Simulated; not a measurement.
# Hf2In4P4, a composed functional: a self-consistent calculation at fixed positions

Program: an electronic-structure code (development build), plane waves with its own PAW datasets. The cell is a known structure type with other elements put in, then strained and with its atoms displaced. It was generated, and needn't be a real material.

## Input

Lengths are in Å, energies in eV and positions fractional. Keys for the starting density, mixing and convergence are left out.

```yaml
crystal:
  lattice:
    - [1.970569, 3.408751, 0.001602]
    - [-1.978138, 3.413121, -0.0017]
    - [0.014291, -0.000245, 17.084082]
  atoms:
    - { symbol: Hf, position: [0.958965, 0.997676, 0.500511] }
    - { symbol: Hf, position: [0.037366, 0.990074, 0.989107] }
    - { symbol: In, position: [0.661518, 0.710523, 0.325793] }
    - { symbol: In, position: [0.332869, 0.34075, 0.829168] }
    - { symbol: In, position: [0.662578, 0.69337, 0.167883] }
    - { symbol: In, position: [0.349398, 0.341977, 0.663708] }
    - { symbol: P, position: [0.326128, 0.330335, 0.406093] }
    - { symbol: P, position: [0.728643, 0.622654, 0.892559] }
    - { symbol: P, position: [0.372751, 0.376939, 0.105304] }
    - { symbol: P, position: [0.642585, 0.699309, 0.597357] }
kpoints:
  mp_grid: { grid: [5, 5, 1], shift: [0.0, 0.5, 0.5] }
magnetization:
  spin_polarized: false
scf:
  occupations: { method: fermi_dirac }
  lower_state_search: "off"
hamiltonian:
  pseudopotentials: { kind: paw }
  xc: { exchange: r2scan, correlation: pbesol }
basis:
  ecutwfc: 500
```

## Result

- Free energy: -57021.6449 eV per cell, -5702.1645 eV per atom (its zero depends on the PAW datasets)
- Energy extrapolated to zero smearing: -57021.5289 eV per cell
- Valence electrons: 124
- k-points at the start of the run: 13
- Spin: not polarised

Electrons near each atom are the smooth valence density's integral over a sphere (radii in Å: Hf 1.40, In 1.40, P 1.39). The spheres may overlap, only waves up to 11 Å⁻¹ are summed, and the values aren't ionic charges.

| Atom | Electrons |
|---|---|
| Hf 1 | 23.79 |
| Hf 2 | 23.71 |
| In 3 | 11.49 |
| In 4 | 11.61 |
| In 5 | 11.64 |
| In 6 | 11.56 |
| P 7 | 4.70 |
| P 8 | 4.85 |
| P 9 | 4.73 |
| P 10 | 4.80 |

Long-wave Fourier components of the smooth valence density, as its integral over the cell times exp(-iG·r), in electrons:

| h k l | d, Å | Re | Im |
|---|---|---|---|
| 0 0 1 | 17.084 | -0.50 | 1.67 |
| 0 0 2 | 8.542 | 28.7 | 2.08 |
| 0 0 3 | 5.695 | -2.05 | 6.27 |
| 0 0 4 | 4.271 | 13.8 | 4.03 |
| 0 1 0 | 3.421 | 18.0 | 3.52 |
| 0 0 5 | 3.417 | -0.76 | 5.13 |
| 1 0 0 | 3.414 | 13.9 | 1.05 |
| 1 1 0 | 3.411 | 14.5 | 4.97 |
| 0 1 -1 | 3.355 | -23.0 | 3.10 |
| 0 1 1 | 3.353 | 20.0 | -0.83 |
| 1 0 1 | 3.349 | 21.2 | -6.28 |
| 1 0 -1 | 3.347 | -19.1 | -9.74 |
| 1 1 -1 | 3.345 | 20.3 | -12.8 |
| 1 1 1 | 3.345 | -17.9 | -4.68 |

This state isn't known to be the ground state.
